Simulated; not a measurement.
# PdAlF5, r2SCAN: a self-consistent calculation at fixed positions

Program: an electronic-structure code (development build), plane waves with its own PAW datasets. The cell is a known structure type with other elements put in, then strained and with its atoms displaced. It was generated, and needn't be a real material.

## Input

Lengths are in Å, energies in eV and positions fractional. Keys for the starting density, mixing and convergence are left out.

```yaml
crystal:
  lattice:
    - [-0.026132, 0.042955, 3.741773]
    - [3.722991, -3.060991, 1.80615]
    - [3.85794, 3.191312, -1.860722]
  atoms:
    - { symbol: Pd, position: [0.986622, 0.027928, 0.001151] }
    - { symbol: Al, position: [0.000465, 0.459916, 0.51039] }
    - { symbol: F, position: [0.016074, 0.736237, 0.739443] }
    - { symbol: F, position: [0.984475, 0.269039, 0.252114] }
    - { symbol: F, position: [0.506062, 0.498877, 0.486891] }
    - { symbol: F, position: [0.716427, 0.831966, 0.19196] }
    - { symbol: F, position: [0.297399, 0.177657, 0.798574] }
kpoints:
  mp_grid: { grid: [6, 4, 4], shift: [0.5, 0.5, 0.0] }
magnetization:
  spin_polarized: false
scf:
  occupations: { method: fermi_dirac }
  lower_state_search: "off"
hamiltonian:
  pseudopotentials: { kind: paw }
  xc: r2scan
basis:
  ecutwfc: 500
```

## Result

- Free energy: -11578.0600 eV per cell, -1654.0086 eV per atom (its zero depends on the PAW datasets)
- Energy extrapolated to zero smearing: -11578.0197 eV per cell
- Valence electrons: 56
- k-points at the start of the run: 48
- Spin: not polarised

Electrons near each atom are the smooth valence density's integral over a sphere (radii in Å: Pd 1.40, Al 1.40, F 0.96). The spheres may overlap, only waves up to 11 Å⁻¹ are summed, and the values aren't ionic charges.

| Atom | Electrons |
|---|---|
| Pd 1 | 17.28 |
| Al 2 | 3.91 |
| F 3 | 6.74 |
| F 4 | 6.87 |
| F 5 | 6.82 |
| F 6 | 6.71 |
| F 7 | 6.79 |

Long-wave Fourier components of the smooth valence density, as its integral over the cell times exp(-iG·r), in electrons:

| h k l | d, Å | Re | Im |
|---|---|---|---|
| 0 0 1 | 4.925 | 10.9 | -0.41 |
| 0 1 0 | 4.760 | 11.5 | -2.98 |
| 0 1 1 | 3.788 | 19.8 | -1.88 |
| 1 0 -1 | 3.374 | 4.55 | 1.25 |
| 1 1 0 | 3.335 | 6.41 | -0.63 |
| 1 0 0 | 3.249 | 15.3 | 1.38 |
| 1 1 -1 | 3.182 | 12.0 | -0.10 |
| 0 1 -1 | 3.146 | 21.2 | -2.25 |
| 1 0 -2 | 2.474 | -8.34 | 2.94 |
| 1 1 1 | 2.473 | -5.81 | -1.20 |
| 0 0 2 | 2.462 | -2.71 | -0.33 |
| 1 -1 -1 | 2.460 | -8.58 | 3.44 |
| 1 2 0 | 2.401 | -11.2 | -1.36 |
| 0 2 0 | 2.380 | -1.07 | -2.43 |

This state isn't known to be the ground state.
